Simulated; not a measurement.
# Pr2Si2F8, a composed functional: a self-consistent calculation at fixed positions

Program: an electronic-structure code (development build), plane waves with its own PAW datasets. The cell is a known structure type with other elements put in, at an estimated volume. It was generated, and needn't be a real material.

## Input

Lengths are in Å, energies in eV and positions fractional. Keys for the starting density, mixing and convergence are left out.

```yaml
crystal:
  lattice:
    - [3.679288, 3.3699, 0.0]
    - [3.679288, -3.3699, 0.0]
    - [0.0, 0.0, -7.309926]
  atoms:
    - { symbol: Pr, position: [0.6552, 0.3448, 0.75] }
    - { symbol: Pr, position: [0.3448, 0.6552, 0.25] }
    - { symbol: Si, position: [0.1608, 0.8392, 0.75] }
    - { symbol: Si, position: [0.8392, 0.1608, 0.25] }
    - { symbol: F, position: [0.292, 0.708, 0.9154] }
    - { symbol: F, position: [0.708, 0.292, 0.4154] }
    - { symbol: F, position: [0.708, 0.292, 0.0846] }
    - { symbol: F, position: [0.292, 0.708, 0.5846] }
    - { symbol: F, position: [0.1956, 0.1332, 0.75] }
    - { symbol: F, position: [0.8044, 0.8668, 0.25] }
    - { symbol: F, position: [0.1332, 0.1956, 0.25] }
    - { symbol: F, position: [0.8668, 0.8044, 0.75] }
kpoints:
  mp_grid: { grid: [4, 4, 3], shift: [0.5, 0.5, 0.0] }
magnetization:
  spin_polarized: false
scf:
  occupations: { method: fermi_dirac }
  lower_state_search: standard
hamiltonian:
  pseudopotentials: { kind: paw }
  xc: { exchange: r2scan, correlation: pbe }
basis:
  ecutwfc: 500
```

## Result

- Free energy: -21647.2945 eV per cell, -1803.9412 eV per atom (its zero depends on the PAW datasets)
- Energy extrapolated to zero smearing: -21646.8400 eV per cell
- Valence electrons: 90
- k-points at the start of the run: 24 (the crystal's symmetry wasn't imposed)
- Spin: not polarised

Electrons near each atom are the smooth valence density's integral over a sphere (radii in Å: Pr 1.40, Si 1.40, F 0.96). The spheres may overlap, only waves up to 11 Å⁻¹ are summed, and the values aren't ionic charges.

| Atom | Electrons |
|---|---|
| Pr 1 | 10.58 |
| Pr 2 | 10.58 |
| Si 3 | 10.75 |
| Si 4 | 10.75 |
| F 5 | 6.94 |
| F 6 | 6.94 |
| F 7 | 6.94 |
| F 8 | 6.94 |
| F 9 | 6.93 |
| F 10 | 6.93 |
| F 11 | 6.93 |
| F 12 | 6.93 |

Long-wave Fourier components of the smooth valence density, as its integral over the cell times exp(-iG·r), in electrons:

| h k l | d, Å | Re | Im |
|---|---|---|---|
| 1 0 0 | 4.970 | -1.69 | 0.00 |
| 0 1 0 | 4.970 | -1.69 | 0.00 |
| 1 0 1 | 4.110 | 3.98 | 0.00 |
| 1 0 -1 | 4.110 | -3.93 | 0.00 |
| 0 1 1 | 4.110 | -3.93 | 0.00 |
| 0 1 -1 | 4.110 | 3.98 | 0.00 |
| 1 1 0 | 3.679 | 29.4 | 0.00 |
| 0 0 2 | 3.655 | -29.0 | 0.00 |
| 1 -1 0 | 3.370 | -4.60 | 0.00 |
| 1 1 1 | 3.287 | 0.03 | 0.00 |
| 1 1 -1 | 3.287 | 0.03 | 0.00 |
| 1 -1 1 | 3.060 | 15.5 | 0.00 |
| 1 -1 -1 | 3.060 | -15.6 | 0.00 |
| 0 1 2 | 2.945 | -8.07 | 0.00 |

This state isn't known to be the ground state.
